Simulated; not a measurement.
# Cs2InNaF6, PBE: a self-consistent calculation at fixed positions

Program: an electronic-structure code (development build), plane waves with its own PAW datasets. The cell is strained, with displaced atoms. It was generated, and needn't be a real material.

## Input

Lengths are in Å, energies in eV and positions fractional. Keys for the starting density, mixing and convergence are left out.

```yaml
crystal:
  lattice:
    - [0.071723, 4.313579, 4.43938]
    - [4.420613, -0.001597, 4.5127]
    - [4.402138, 4.368423, 0.016878]
  atoms:
    - { symbol: Cs, position: [0.252324, 0.244904, 0.248683] }
    - { symbol: Cs, position: [0.741639, 0.748357, 0.752163] }
    - { symbol: In, position: [0.992128, 0.005455, 0.005879] }
    - { symbol: Na, position: [0.49315, 0.498042, 0.497893] }
    - { symbol: F, position: [0.758366, 0.225886, 0.242844] }
    - { symbol: F, position: [0.241853, 0.769002, 0.22614] }
    - { symbol: F, position: [0.232701, 0.772184, 0.774556] }
    - { symbol: F, position: [0.777755, 0.227588, 0.764246] }
    - { symbol: F, position: [0.222672, 0.234522, 0.766658] }
    - { symbol: F, position: [0.77661, 0.765869, 0.231856] }
kpoints:
  mp_grid: { grid: [4, 4, 4], shift: [0.0, 0.5, 0.5] }
magnetization:
  spin_polarized: false
scf:
  occupations: { method: gaussian, width: 0.054 }
  lower_state_search: "off"
hamiltonian:
  pseudopotentials: { kind: paw }
  xc: pbe
basis:
  ecutwfc: 420
```

## Result

- Free energy: -23286.1452 eV per cell, -2328.6145 eV per atom (its zero depends on the PAW datasets)
- Energy extrapolated to zero smearing: -23286.1452 eV per cell
- Valence electrons: 82
- k-points at the start of the run: 32
- Spin: not polarised

Electrons near each atom are the smooth valence density's integral over a sphere (radii in Å: Cs 1.40, In 1.40, Na 1.40, F 0.96). The spheres may overlap, only waves up to 11 Å⁻¹ are summed, and the values aren't ionic charges.

| Atom | Electrons |
|---|---|
| Cs 1 | 6.72 |
| Cs 2 | 6.72 |
| In 3 | 12.05 |
| Na 4 | 8.32 |
| F 5 | 6.74 |
| F 6 | 6.73 |
| F 7 | 6.73 |
| F 8 | 6.74 |
| F 9 | 6.73 |
| F 10 | 6.73 |

Long-wave Fourier components of the smooth valence density, as its integral over the cell times exp(-iG·r), in electrons:

| h k l | d, Å | Re | Im |
|---|---|---|---|
| 0 1 0 | 5.108 | 7.43 | -0.39 |
| 1 1 1 | 5.107 | 8.13 | -0.80 |
| 0 0 1 | 5.082 | 6.82 | -0.48 |
| 1 0 0 | 4.997 | 6.69 | 0.08 |
| 1 1 0 | 4.467 | 19.8 | -0.09 |
| 0 1 1 | 4.375 | 19.8 | 0.49 |
| 1 0 1 | 4.341 | 19.7 | 0.51 |
| 1 2 1 | 3.158 | 10.7 | 0.50 |
| 0 1 -1 | 3.134 | 10.3 | 1.14 |
| 1 1 2 | 3.101 | 10.2 | 1.16 |
| 1 0 -1 | 3.094 | 10.1 | -0.93 |
| 2 1 1 | 3.093 | 10.3 | 2.23 |
| 1 -1 0 | 3.062 | 9.98 | 1.41 |
| 1 2 0 | 2.703 | 0.53 | -0.53 |

This state isn't known to be the ground state.
